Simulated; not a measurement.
# ZrNi2, revPBE0: a self-consistent calculation at fixed positions

Program: an electronic-structure code (development build), plane waves with its own PAW datasets. The system is an isolated atom, molecule or cluster in a periodic box.

## Input

Lengths are in Å, energies in eV and positions fractional. Keys for the starting density, mixing and convergence are left out.

```yaml
crystal:
  lattice:
    - [13.881411, 0.0, 0.0]
    - [0.0, 13.881411, 0.0]
    - [0.0, 0.0, 13.881411]
  atoms:
    - { symbol: Zr, position: [0.5, 0.5, 0.5] }
    - { symbol: Ni, position: [0.615850268, 0.548968639, 0.639797933] }
    - { symbol: Ni, position: [0.384149732, 0.548968639, 0.360202067] }
kpoints:
  mp_grid: { grid: [1, 1, 1], shift: [0, 0, 0] }
magnetization:
  spin_polarized: false
scf:
  occupations: { method: fermi_dirac, width: 0.0513 }
hamiltonian:
  pseudopotentials: { kind: paw }
  xc: revpbe0
basis:
  ecutwfc: 420
```

## Result

- Free energy: -15860.4128 eV per cell, -5286.8043 eV per atom (its zero depends on the PAW datasets)
- Valence electrons: 48
- k-points at the start of the run: 1
- Spin: not polarised

Electrons near each atom are the smooth valence density's integral over a sphere (radii in Å: Zr 1.40, Ni 1.38). The spheres may overlap, only waves up to 11 Å⁻¹ are summed, and the values aren't ionic charges.

| Atom | Electrons |
|---|---|
| Zr 1 | 9.65 |
| Ni 2 | 17.15 |
| Ni 3 | 17.15 |

Long-wave Fourier components of the smooth valence density, as its integral over the cell times exp(-iG·r), in electrons:

| h k l | d, Å | Re | Im |
|---|---|---|---|
| 0 0 1 | 13.881 | -34.1 | 0.00 |
| 0 1 0 | 13.881 | -45.2 | 10.9 |
| 1 0 0 | 13.881 | -37.9 | 0.00 |
| 0 1 1 | 9.816 | 32.2 | -6.96 |
| 0 1 -1 | 9.816 | 32.2 | -6.96 |
| 1 0 1 | 9.816 | 9.61 | 0.00 |
| 1 0 -1 | 9.816 | 45.5 | 0.00 |
| 1 1 0 | 9.816 | 35.8 | -8.09 |
| 1 -1 0 | 9.816 | 35.8 | 8.09 |
| 1 1 1 | 8.014 | -9.27 | -0.11 |
| 1 1 -1 | 8.014 | -42.9 | 10.4 |
| 1 -1 1 | 8.014 | -9.27 | 0.11 |
| 1 -1 -1 | 8.014 | -42.9 | -10.4 |
| 0 0 2 | 6.941 | 3.79 | 0.00 |

This state isn't known to be the ground state.
